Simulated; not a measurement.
# NiZn, HSE06: a self-consistent calculation at fixed positions

Program: an electronic-structure code (development build), plane waves with its own PAW datasets. The cell is strained, with displaced atoms. It was generated, and needn't be a real material.

## Input

Lengths are in Å, energies in eV and positions fractional. Keys for the starting density, mixing and convergence are left out.

```yaml
crystal:
  lattice:
    - [2.936811, -0.029658, -0.032612]
    - [-0.029658, 2.983601, 0.017077]
    - [-0.032612, 0.017077, 3.051484]
  atoms:
    - { symbol: Ni, position: [0.000409, 0.983645, 0.902204], spin: 2.0 }
    - { symbol: Zn, position: [0.490118, 0.618095, 0.483609] }
kpoints:
  mp_grid: { grid: [6, 6, 6], shift: [0, 0, 0] }
magnetization:
  spin_polarized: true
scf:
  occupations: { method: gaussian, width: 0.0205 }
hamiltonian:
  pseudopotentials: { kind: paw }
  xc: hse06
basis:
  ecutwfc: 420
```

## Result

- Free energy: -9156.5169 eV per cell, -4578.2584 eV per atom (its zero depends on the PAW datasets)
- Energy extrapolated to zero smearing: -9156.5169 eV per cell
- Valence electrons: 30
- k-points at the start of the run: 112
- Spin: collinear
- Total spin moment of the cell: about 0.4 μB

Electrons near each atom are the smooth valence density's integral over a sphere (radii in Å: Ni 1.38, Zn 1.40). The spheres may overlap, only waves up to 11 Å⁻¹ are summed, and the values aren't ionic charges. The spin moments are the program's own, from other spheres that don't overlap.

| Atom | Electrons | Spin moment, μB |
|---|---|---|
| Ni 1 | 17.72 | 0.53 |
| Zn 2 | 11.56 | -0.03 |

Long-wave Fourier components of the smooth valence density, as its integral over the cell times exp(-iG·r), in electrons:

| h k l | d, Å | Re | Im |
|---|---|---|---|
| 0 0 1 | 3.051 | 2.77 | 7.11 |
| 0 1 0 | 2.983 | 7.36 | 7.15 |
| 1 0 0 | 2.936 | 5.19 | -0.55 |
| 0 1 1 | 2.145 | 13.8 | 3.27 |
| 1 0 -1 | 2.139 | 15.8 | -6.69 |
| 0 1 -1 | 2.121 | 14.1 | -10.4 |
| 1 -1 0 | 2.114 | 15.6 | 3.65 |
| 1 0 1 | 2.093 | 15.5 | 7.35 |
| 1 1 0 | 2.072 | 15.9 | -3.05 |
| 1 -1 -1 | 1.757 | 2.67 | -9.89 |
| 1 1 -1 | 1.720 | 4.02 | -0.55 |
| 1 -1 1 | 1.719 | 4.56 | 0.05 |
| 1 1 1 | 1.708 | 2.21 | 9.02 |
| 0 0 2 | 1.525 | 7.57 | 8.61 |

This state isn't known to be the ground state.
